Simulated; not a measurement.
# Eu3PbFMo6Sn2, r2SCAN: a self-consistent calculation at fixed positions

Program: an electronic-structure code (development build), plane waves with its own PAW datasets. The cell is a stack of two films. It was generated, and needn't be a real material.

## Input

Lengths are in Å, energies in eV and positions fractional. Keys for the starting density, mixing and convergence are left out.

```yaml
crystal:
  lattice:
    - [5.245963, -0.002402, -0.037802]
    - [0.002402, -5.22047, 0.010822]
    - [-0.078788, -0.022556, 10.851698]
  atoms:
    - { symbol: Eu, position: [0.402876, 0.046107, 0.357785] }
    - { symbol: Eu, position: [0.90286, 0.04159, 0.115299] }
    - { symbol: Eu, position: [0.922254, 0.55339, 0.359206] }
    - { symbol: Pb, position: [0.419472, 0.546357, 0.122411] }
    - { symbol: F, position: [0.912295, 0.056564, 0.36371] }
    - { symbol: Mo, position: [0.848286, 0.419873, 0.68405] }
    - { symbol: Mo, position: [0.075667, 0.913731, 0.543222] }
    - { symbol: Mo, position: [0.338822, 0.420677, 0.672931] }
    - { symbol: Mo, position: [0.103146, 0.917727, 0.799877] }
    - { symbol: Mo, position: [0.588421, 0.67036, 0.912055] }
    - { symbol: Mo, position: [0.60896, 0.181517, 0.906957] }
    - { symbol: Sn, position: [0.591442, 0.901007, 0.670825] }
    - { symbol: Sn, position: [0.112367, 0.395697, 0.916556] }
kpoints:
  mp_grid: { grid: [4, 4, 2], shift: [0.5, 0.5, 0.5] }
magnetization:
  spin_polarized: false
scf:
  occupations: { method: cold, width: 0.1472 }
hamiltonian:
  pseudopotentials: { kind: paw }
  xc: r2scan
basis:
  ecutwfc: 500
```

## Result

- Free energy: -80928.0200 eV per cell, -6225.2323 eV per atom (its zero depends on the PAW datasets)
- Energy extrapolated to zero smearing: -80928.0096 eV per cell
- Valence electrons: 184
- k-points at the start of the run: 16
- Spin: not polarised

Electrons near each atom are the smooth valence density's integral over a sphere (radii in Å: Eu 1.40, Pb 1.40, F 0.96, Mo 1.40, Sn 1.40). The spheres may overlap, only waves up to 11 Å⁻¹ are summed, and the values aren't ionic charges.

| Atom | Electrons |
|---|---|
| Eu 1 | 14.82 |
| Eu 2 | 14.81 |
| Eu 3 | 14.78 |
| Pb 4 | 12.25 |
| F 5 | 6.74 |
| Mo 6 | 12.54 |
| Mo 7 | 12.57 |
| Mo 8 | 12.48 |
| Mo 9 | 12.41 |
| Mo 10 | 12.73 |
| Mo 11 | 12.70 |
| Sn 12 | 12.44 |
| Sn 13 | 12.53 |

Long-wave Fourier components of the smooth valence density, as its integral over the cell times exp(-iG·r), in electrons:

| h k l | d, Å | Re | Im |
|---|---|---|---|
| 0 0 1 | 10.851 | 4.14 | 23.0 |
| 0 0 2 | 5.425 | -8.93 | 12.2 |
| 1 0 0 | 5.245 | 8.03 | 3.78 |
| 0 1 0 | 5.220 | 7.77 | -1.97 |
| 1 0 -1 | 4.750 | -14.4 | 12.8 |
| 0 1 1 | 4.712 | -12.3 | -15.7 |
| 0 1 -1 | 4.697 | -11.5 | 0.69 |
| 1 0 1 | 4.696 | -10.7 | -1.22 |
| 1 0 -2 | 3.799 | 1.86 | -4.58 |
| 0 1 2 | 3.770 | 6.43 | 3.69 |
| 0 1 -2 | 3.754 | -2.17 | -2.85 |
| 1 0 2 | 3.744 | 2.46 | 3.30 |
| 1 1 0 | 3.702 | 4.16 | 0.80 |
| 1 -1 0 | 3.699 | 4.90 | 5.42 |

This state isn't known to be the ground state.
